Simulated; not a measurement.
# Ge3Tm3Pt3, PBE: a self-consistent calculation at fixed positions

Program: an electronic-structure code (development build), plane waves with its own PAW datasets. The cell is a known structure type with other elements put in, at an estimated volume. It was generated, and needn't be a real material.

## Input

Lengths are in Å, energies in eV and positions fractional. Keys for the starting density, mixing and convergence are left out.

```yaml
crystal:
  lattice:
    - [6.857727, 0.0, 0.0]
    - [-3.428863, 5.938968, 0.0]
    - [0.0, 0.0, 4.024456]
  atoms:
    - { symbol: Ge, position: [0.0, 0.0, 0.0] }
    - { symbol: Tm, position: [0.58159, 0.0, 0.0] }
    - { symbol: Tm, position: [0.41841, 0.41841, 0.0] }
    - { symbol: Tm, position: [0.0, 0.58159, 0.0] }
    - { symbol: Ge, position: [0.3333, 0.6667, 0.5] }
    - { symbol: Ge, position: [0.6667, 0.3333, 0.5] }
    - { symbol: Pt, position: [0.25011, 0.0, 0.5] }
    - { symbol: Pt, position: [0.74989, 0.74989, 0.5] }
    - { symbol: Pt, position: [0.0, 0.25011, 0.5] }
kpoints:
  mp_grid: { grid: [3, 3, 5], shift: [0.0, 0.0, 0.5] }
magnetization:
  spin_polarized: false
scf:
  occupations: { method: fermi_dirac, width: 0.0446 }
  lower_state_search: "off"
hamiltonian:
  pseudopotentials: { kind: paw }
  xc: pbe
basis:
  ecutwfc: 420
```

## Result

- Free energy: -89195.7617 eV per cell, -9910.6402 eV per atom (its zero depends on the PAW datasets)
- Energy extrapolated to zero smearing: -89195.6150 eV per cell
- Valence electrons: 165
- k-points at the start of the run: 12
- Spin: not polarised

Electrons near each atom are the smooth valence density's integral over a sphere (radii in Å: Ge 1.40, Tm 1.40, Pt 1.40). The spheres may overlap, only waves up to 11 Å⁻¹ are summed, and the values aren't ionic charges.

| Atom | Electrons |
|---|---|
| Ge 1 | 13.18 |
| Tm 2 | 20.97 |
| Tm 3 | 20.97 |
| Tm 4 | 20.97 |
| Ge 5 | 13.21 |
| Ge 6 | 13.21 |
| Pt 7 | 17.11 |
| Pt 8 | 17.11 |
| Pt 9 | 17.11 |

Long-wave Fourier components of the smooth valence density, as the integral over the cell of the density times exp(-iG·r), in electrons:

| h k l | d, Å | Re | Im |
|---|---|---|---|
| 0 1 0 | 5.939 | 0.41 | 0.00 |
| 1 0 0 | 5.939 | 0.41 | 0.00 |
| 1 -1 0 | 5.939 | 0.40 | 0.00 |
| 0 0 1 | 4.024 | 3.07 | 0.00 |
| 1 1 0 | 3.429 | -1.69 | 6.75 |
| 1 -2 0 | 3.429 | -1.69 | 6.75 |
| 2 -1 0 | 3.429 | -1.69 | -6.75 |
| 0 1 1 | 3.332 | -3.78 | 0.00 |
| 0 1 -1 | 3.332 | -3.78 | 0.00 |
| 1 0 1 | 3.332 | -3.78 | 0.00 |
| 1 0 -1 | 3.332 | -3.78 | 0.00 |
| 1 -1 1 | 3.332 | -3.76 | 0.00 |
| 1 -1 -1 | 3.332 | -3.76 | 0.00 |
| 0 2 0 | 2.970 | 21.0 | 0.00 |

This state isn't known to be the ground state. Spin polarisation was switched off, and a magnetic state may lie much lower.
